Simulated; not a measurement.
# CrF6Mg, r2SCAN: a self-consistent calculation at fixed positions

Program: an electronic-structure code (development build), plane waves with its own PAW datasets. The cell matches entry 1525281 of the Crystallography Open Database, at 0.979 times its volume per atom.

## Input

Lengths are in Å, energies in eV and positions fractional. Keys for the starting density, mixing and convergence are left out.

```yaml
crystal:
  lattice:
    - [5.055851, 0.0, 0.0]
    - [-2.527925, 4.3785, 0.0]
    - [0.0, -2.918996, 4.350753]
  atoms:
    - { symbol: Cr, position: [0.0, 0.0, 0.0] }
    - { symbol: F, position: [0.245, 0.9, 0.76] }
    - { symbol: F, position: [0.86, 0.105, 0.76] }
    - { symbol: F, position: [0.655, 0.515, 0.76] }
    - { symbol: F, position: [0.755, 0.1, 0.24] }
    - { symbol: F, position: [0.14, 0.895, 0.24] }
    - { symbol: F, position: [0.345, 0.485, 0.24] }
    - { symbol: Mg, position: [0.5, 0.0, 0.5] }
kpoints:
  mp_grid: { grid: [4, 5, 4], shift: [0.5, 0.0, 0.5] }
magnetization:
  spin_polarized: false
scf:
  occupations: { method: fermi_dirac }
  lower_state_search: "off"
hamiltonian:
  pseudopotentials: { kind: paw }
  xc: r2scan
basis:
  ecutwfc: 500
```

## Result

- Free energy: -10174.0848 eV per cell, -1271.7606 eV per atom (its zero depends on the PAW datasets)
- Energy extrapolated to zero smearing: -10173.9044 eV per cell
- Valence electrons: 66
- k-points at the start of the run: 40
- Spin: not polarised

Electrons near each atom are the smooth valence density's integral over a sphere (radii in Å: Cr 1.40, F 0.96, Mg 1.40). The spheres may overlap, only waves up to 11 Å⁻¹ are summed, and the values aren't ionic charges.

| Atom | Electrons |
|---|---|
| Cr 1 | 14.96 |
| F 2 | 6.77 |
| F 3 | 6.77 |
| F 4 | 6.77 |
| F 5 | 6.77 |
| F 6 | 6.77 |
| F 7 | 6.77 |
| Mg 8 | 10.11 |

Long-wave Fourier components of the smooth valence density, as its integral over the cell times exp(-iG·r), in electrons:

| h k l | d, Å | Re | Im |
|---|---|---|---|
| 0 0 1 | 4.351 | 5.24 | 0.00 |
| 1 0 0 | 4.151 | 4.10 | 0.00 |
| 1 -1 0 | 4.151 | 4.10 | 0.00 |
| 0 1 -1 | 4.151 | 4.10 | 0.00 |
| 1 0 -1 | 3.636 | 24.8 | 0.00 |
| 1 -1 1 | 3.636 | 24.8 | 0.00 |
| 0 1 0 | 3.636 | 24.8 | 0.00 |
| 1 0 1 | 2.616 | 8.95 | 0.00 |
| 0 1 -2 | 2.616 | 8.95 | 0.00 |
| 1 -1 -1 | 2.616 | 8.95 | 0.00 |
| 2 -1 0 | 2.528 | 1.67 | 0.00 |
| 1 1 -1 | 2.528 | 1.67 | 0.00 |
| 1 -2 1 | 2.528 | 1.67 | 0.00 |
| 0 1 1 | 2.242 | 0.84 | 0.00 |

This state isn't known to be the ground state.
